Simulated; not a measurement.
# ThHg3, PBE: a self-consistent calculation at fixed positions

Program: an electronic-structure code (development build), plane waves with its own PAW datasets. The cell is a known structure type with other elements put in, then strained and with its atoms displaced. It was generated, and needn't be a real material.

## Input

Lengths are in Å, energies in eV and positions fractional. Keys for the starting density, mixing and convergence are left out.

```yaml
crystal:
  lattice:
    - [4.741623, 0.014934, 0.014006]
    - [0.014934, 4.572745, -0.094135]
    - [0.014006, -0.094135, 4.757409]
  atoms:
    - { symbol: Th, position: [0.005247, 0.967284, 0.019535] }
    - { symbol: Hg, position: [0.016992, 0.509165, 0.489067] }
    - { symbol: Hg, position: [0.506196, 0.997647, 0.508416] }
    - { symbol: Hg, position: [0.498913, 0.478123, 0.01329] }
kpoints:
  mp_grid: { grid: [4, 4, 4], shift: [0.0, 0.5, 0.0] }
magnetization:
  spin_polarized: false
scf:
  occupations: { method: fermi_dirac, width: 0.0748 }
  lower_state_search: "off"
hamiltonian:
  pseudopotentials: { kind: paw }
  xc: pbe
basis:
  ecutwfc: 420
```

## Result

- Free energy: -54674.6921 eV per cell, -13668.6730 eV per atom (its zero depends on the PAW datasets)
- Energy extrapolated to zero smearing: -54674.6510 eV per cell
- Valence electrons: 72
- k-points at the start of the run: 32
- Spin: not polarised

Electrons near each atom are the smooth valence density's integral over a sphere (radii in Å: Th 1.40, Hg 1.40). The spheres may overlap, only waves up to 11 Å⁻¹ are summed, and the values aren't ionic charges.

| Atom | Electrons |
|---|---|
| Th 1 | 8.45 |
| Hg 2 | 18.63 |
| Hg 3 | 18.60 |
| Hg 4 | 18.62 |

Long-wave Fourier components of the smooth valence density, as the integral over the cell of the density times exp(-iG·r), in electrons:

| h k l | d, Å | Re | Im |
|---|---|---|---|
| 0 0 1 | 4.754 | -9.15 | -2.53 |
| 1 0 0 | 4.742 | -9.19 | -1.45 |
| 0 1 0 | 4.570 | -9.12 | 0.41 |
| 1 0 1 | 3.368 | -9.09 | -0.44 |
| 0 1 -1 | 3.363 | -9.06 | -4.12 |
| 1 0 -1 | 3.347 | -8.78 | 1.76 |
| 1 1 0 | 3.301 | -9.05 | 5.24 |
| 1 -1 0 | 3.280 | -9.22 | -1.43 |
| 0 1 1 | 3.230 | -8.98 | 0.28 |
| 1 1 -1 | 2.744 | 36.8 | 1.14 |
| 1 -1 1 | 2.743 | 37.0 | -4.49 |
| 1 1 1 | 2.681 | 36.5 | -1.11 |
| 1 -1 -1 | 2.659 | 36.2 | -2.16 |
| 0 0 2 | 2.377 | 31.3 | -1.84 |

This state isn't known to be the ground state.
